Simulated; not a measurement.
# F6AuO2, r2SCAN: a self-consistent calculation at fixed positions

Program: an electronic-structure code (development build), plane waves with its own PAW datasets. The cell is strained, with displaced atoms. It was generated, and needn't be a real material.

## Input

Lengths are in Å, energies in eV and positions fractional. Keys for the starting density, mixing and convergence are left out.

```yaml
crystal:
  lattice:
    - [4.980706, 0.007448, -0.018393]
    - [-1.039591, 4.893051, 0.009652]
    - [-0.080693, -1.021713, 4.952466]
  atoms:
    - { symbol: F, position: [0.088094, 0.75471, 0.673353] }
    - { symbol: F, position: [0.966887, 0.244102, 0.320103] }
    - { symbol: F, position: [0.315685, 0.979737, 0.183198] }
    - { symbol: F, position: [0.666715, 0.059157, 0.827063] }
    - { symbol: Au, position: [0.983347, 0.010379, 0.991395] }
    - { symbol: O, position: [0.526177, 0.410922, 0.554115] }
    - { symbol: O, position: [0.465273, 0.574481, 0.445625] }
    - { symbol: F, position: [0.219192, 0.305027, 0.943549] }
    - { symbol: F, position: [0.765127, 0.667735, 0.077903] }
kpoints:
  mp_grid: { grid: [4, 4, 4], shift: [0.5, 0.5, 0.0] }
magnetization:
  spin_polarized: false
scf:
  occupations: { method: fermi_dirac }
  lower_state_search: "off"
hamiltonian:
  pseudopotentials: { kind: paw }
  xc: r2scan
basis:
  ecutwfc: 500
```

## Result

- Free energy: -19141.7280 eV per cell, -2126.8587 eV per atom (its zero depends on the PAW datasets)
- Energy extrapolated to zero smearing: -19141.6184 eV per cell
- Valence electrons: 73
- k-points at the start of the run: 32
- Spin: not polarised

Electrons near each atom are the smooth valence density's integral over a sphere (radii in Å: F 0.96, Au 1.40, O 0.95). The spheres may overlap, only waves up to 11 Å⁻¹ are summed, and the values aren't ionic charges.

| Atom | Electrons |
|---|---|
| F 1 | 6.63 |
| F 2 | 6.71 |
| F 3 | 6.66 |
| F 4 | 6.72 |
| Au 5 | 19.02 |
| O 6 | 5.93 |
| O 7 | 5.93 |
| F 8 | 6.81 |
| F 9 | 6.65 |

Long-wave Fourier components of the smooth valence density, as the integral over the cell of the density times exp(-iG·r), in electrons:

| h k l | d, Å | Re | Im |
|---|---|---|---|
| 0 0 1 | 4.953 | 17.2 | -0.29 |
| 1 0 0 | 4.864 | 12.8 | -0.97 |
| 0 1 0 | 4.795 | 13.6 | -3.25 |
| 0 1 -1 | 3.854 | 23.4 | -3.08 |
| 1 -1 0 | 3.852 | 18.5 | 1.01 |
| 1 0 -1 | 3.583 | 17.0 | 2.82 |
| 1 0 1 | 3.368 | 13.4 | 1.93 |
| 1 -1 1 | 3.221 | 13.8 | -1.21 |
| 0 1 1 | 3.144 | 16.8 | -1.08 |
| 1 1 0 | 3.099 | 11.0 | -0.98 |
| 1 -1 -1 | 2.888 | 10.7 | 4.10 |
| 1 1 -1 | 2.853 | 11.7 | -3.80 |
| 0 0 2 | 2.477 | 9.39 | 0.34 |
| 1 1 1 | 2.447 | -25.8 | 2.05 |

This state isn't known to be the ground state.
